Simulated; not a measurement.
# PbCa2, a composed functional: a self-consistent calculation at fixed positions

Program: an electronic-structure code (development build), plane waves with its own PAW datasets. The cell is a known structure type with other elements put in, at an estimated volume. It was generated, and needn't be a real material.

## Input

Lengths are in Å, energies in eV and positions fractional. Keys for the starting density, mixing and convergence are left out.

```yaml
crystal:
  lattice:
    - [0.0, 3.799885, 3.799885]
    - [3.799885, 0.0, 3.799885]
    - [3.799885, 3.799885, 0.0]
  atoms:
    - { symbol: Pb, position: [0.0, 0.0, 0.0] }
    - { symbol: Ca, position: [0.25, 0.25, 0.25] }
    - { symbol: Ca, position: [0.75, 0.75, 0.75] }
kpoints:
  mp_grid: { grid: [4, 4, 4], shift: [0.0, 0.0, 0.0] }
magnetization:
  spin_polarized: false
scf:
  occupations: { method: fermi_dirac }
  lower_state_search: "off"
hamiltonian:
  pseudopotentials: { kind: paw }
  xc: { exchange: { slater: 0.14, pbe: 0.86 }, correlation: lyp }
basis:
  ecutwfc: 420
```

## Result

- Free energy: -15454.0414 eV per cell, -5151.3471 eV per atom (its zero depends on the PAW datasets)
- Energy extrapolated to zero smearing: -15454.0375 eV per cell
- Valence electrons: 34
- k-points at the start of the run: 8
- Spin: not polarised

Electrons near each atom are the smooth valence density's integral over a sphere (radii in Å: Pb 1.40, Ca 1.40). The spheres may overlap, only waves up to 11 Å⁻¹ are summed, and the values aren't ionic charges.

| Atom | Electrons |
|---|---|
| Pb 1 | 12.24 |
| Ca 2 | 8.40 |
| Ca 3 | 8.40 |

Long-wave Fourier components of the smooth valence density, as its integral over the cell times exp(-iG·r), in electrons:

| h k l | d, Å | Re | Im |
|---|---|---|---|
| 0 0 1 | 4.388 | 10.4 | 0.00 |
| 0 1 0 | 4.388 | 10.4 | 0.00 |
| 1 0 0 | 4.388 | 10.4 | 0.00 |
| 1 1 1 | 4.388 | 10.4 | 0.00 |
| 0 1 1 | 3.800 | -3.85 | 0.00 |
| 1 0 1 | 3.800 | -3.85 | 0.00 |
| 1 1 0 | 3.800 | -3.85 | 0.00 |
| 0 1 -1 | 2.687 | 16.7 | 0.00 |
| 1 0 -1 | 2.687 | 16.7 | 0.00 |
| 1 1 2 | 2.687 | 16.7 | 0.00 |
| 1 2 1 | 2.687 | 16.7 | 0.00 |
| 1 -1 0 | 2.687 | 16.7 | 0.00 |
| 2 1 1 | 2.687 | 16.7 | 0.00 |
| 0 1 2 | 2.291 | 5.13 | 0.00 |

This state isn't known to be the ground state.
